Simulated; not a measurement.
# K4Ag2As2, PBE: a self-consistent calculation at fixed positions

Program: an electronic-structure code (development build), plane waves with its own PAW datasets. The cell is strained, with displaced atoms. It was generated, and needn't be a real material.

## Input

Lengths are in Å, energies in eV and positions fractional. Keys for the starting density, mixing and convergence are left out.

```yaml
crystal:
  lattice:
    - [5.109467, 4.316896, -0.141584]
    - [4.950471, -4.115742, -0.070605]
    - [0.127483, 0.053951, -6.10776]
  atoms:
    - { symbol: K, position: [0.680401, 0.971623, 0.757102] }
    - { symbol: K, position: [0.307978, 0.029222, 0.249816] }
    - { symbol: K, position: [0.975058, 0.681306, 0.244009] }
    - { symbol: K, position: [0.021836, 0.312619, 0.747291] }
    - { symbol: Ag, position: [0.494859, 0.498323, 0.992155] }
    - { symbol: Ag, position: [0.504765, 0.496818, 0.507808] }
    - { symbol: As, position: [0.23765, 0.75612, 0.741326] }
    - { symbol: As, position: [0.762587, 0.24194, 0.245677] }
kpoints:
  mp_grid: { grid: [3, 3, 3], shift: [0.5, 0.0, 0.5] }
magnetization:
  spin_polarized: false
scf:
  occupations: { method: fermi_dirac }
  lower_state_search: "off"
hamiltonian:
  pseudopotentials: { kind: paw }
  xc: pbe
basis:
  ecutwfc: 420
```

## Result

- Free energy: -31047.6021 eV per cell, -3880.9503 eV per atom (its zero depends on the PAW datasets)
- Energy extrapolated to zero smearing: -31047.6018 eV per cell
- Valence electrons: 104
- k-points at the start of the run: 14
- Spin: not polarised

Electrons near each atom are the smooth valence density's integral over a sphere (radii in Å: K 1.40, Ag 1.40, As 1.40). The spheres may overlap, only waves up to 11 Å⁻¹ are summed, and the values aren't ionic charges.

| Atom | Electrons |
|---|---|
| K 1 | 7.83 |
| K 2 | 7.83 |
| K 3 | 7.84 |
| K 4 | 7.83 |
| Ag 5 | 17.98 |
| Ag 6 | 18.01 |
| As 7 | 13.95 |
| As 8 | 13.93 |

Long-wave Fourier components of the smooth valence density, as the integral over the cell of the density times exp(-iG·r), in electrons:

| h k l | d, Å | Re | Im |
|---|---|---|---|
| 1 0 0 | 6.582 | -23.3 | -0.10 |
| 0 1 0 | 6.338 | -24.4 | -0.68 |
| 0 0 1 | 6.103 | 0.13 | 1.66 |
| 1 1 0 | 5.024 | 43.4 | 0.20 |
| 1 0 1 | 4.566 | 14.8 | -1.64 |
| 0 1 1 | 4.428 | -14.9 | -1.95 |
| 1 0 -1 | 4.389 | -14.6 | 2.31 |
| 0 1 -1 | 4.366 | 15.3 | 0.96 |
| 1 -1 0 | 4.213 | 0.00 | -0.35 |
| 1 1 1 | 3.960 | -1.22 | 2.65 |
| 1 1 -1 | 3.802 | 0.10 | -0.15 |
| 1 -1 1 | 3.494 | -19.0 | 2.07 |
| 1 -1 -1 | 3.442 | 19.3 | 0.02 |
| 2 0 0 | 3.291 | 8.65 | -0.26 |

This state isn't known to be the ground state.
